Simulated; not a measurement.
# Mn2Br6Rb2, PBE: a self-consistent calculation at fixed positions

Program: an electronic-structure code (development build), plane waves with its own PAW datasets. The cell is strained, with displaced atoms. It was generated, and needn't be a real material.

## Input

Lengths are in Å, energies in eV and positions fractional. Keys for the starting density, mixing and convergence are left out.

```yaml
crystal:
  lattice:
    - [3.62958, 6.656884, -0.068989]
    - [-3.704165, 6.699946, -0.032828]
    - [-0.030373, -0.049375, 6.357641]
  atoms:
    - { symbol: Mn, position: [0.014576, 0.012621, 0.047326] }
    - { symbol: Mn, position: [0.004096, 0.977833, 0.5234] }
    - { symbol: Br, position: [0.150833, 0.180604, 0.226921] }
    - { symbol: Br, position: [0.853416, 0.292137, 0.77078] }
    - { symbol: Br, position: [0.670096, 0.14634, 0.267601] }
    - { symbol: Br, position: [0.829396, 0.834462, 0.696656] }
    - { symbol: Br, position: [0.15705, 0.685322, 0.269316] }
    - { symbol: Br, position: [0.351762, 0.81768, 0.705821] }
    - { symbol: Rb, position: [0.315694, 0.342744, 0.769538] }
    - { symbol: Rb, position: [0.680922, 0.674639, 0.29125] }
kpoints:
  mp_grid: { grid: [3, 3, 3], shift: [0.0, 0.5, 0.0] }
magnetization:
  spin_polarized: false
scf:
  occupations: { method: fermi_dirac }
  lower_state_search: "off"
hamiltonian:
  pseudopotentials: { kind: paw }
  xc: pbe
basis:
  ecutwfc: 420
```

## Result

- Free energy: -31038.2457 eV per cell, -3103.8246 eV per atom (its zero depends on the PAW datasets)
- Energy extrapolated to zero smearing: -31038.0358 eV per cell
- Valence electrons: 90
- k-points at the start of the run: 14
- Spin: not polarised

Electrons near each atom are the smooth valence density's integral over a sphere (radii in Å: Mn 1.40, Br 1.40, Rb 1.40). The spheres may overlap, only waves up to 11 Å⁻¹ are summed, and the values aren't ionic charges.

| Atom | Electrons |
|---|---|
| Mn 1 | 14.24 |
| Mn 2 | 14.32 |
| Br 3 | 6.14 |
| Br 4 | 6.10 |
| Br 5 | 6.06 |
| Br 6 | 6.12 |
| Br 7 | 6.12 |
| Br 8 | 6.07 |
| Rb 9 | 7.43 |
| Rb 10 | 7.44 |

Long-wave Fourier components of the smooth valence density, as its integral over the cell times exp(-iG·r), in electrons:

| h k l | d, Å | Re | Im |
|---|---|---|---|
| 1 1 0 | 6.678 | 24.8 | 0.00 |
| 0 1 0 | 6.460 | 27.3 | 1.40 |
| 1 0 0 | 6.397 | 27.8 | -1.03 |
| 0 0 1 | 6.357 | -4.70 | -2.24 |
| 1 1 -1 | 4.640 | 2.17 | -3.01 |
| 1 1 1 | 4.569 | -2.73 | -4.74 |
| 1 0 -1 | 4.545 | -2.26 | -0.70 |
| 0 1 1 | 4.534 | 1.10 | -11.2 |
| 0 1 -1 | 4.528 | -3.80 | -6.11 |
| 1 0 1 | 4.473 | 3.55 | -5.81 |
| 1 2 0 | 3.825 | 25.2 | -0.37 |
| 2 1 0 | 3.786 | 25.1 | -2.74 |
| 1 -1 0 | 3.667 | 25.6 | 1.67 |
| 2 2 0 | 3.339 | 8.36 | -1.57 |

This state isn't known to be the ground state.
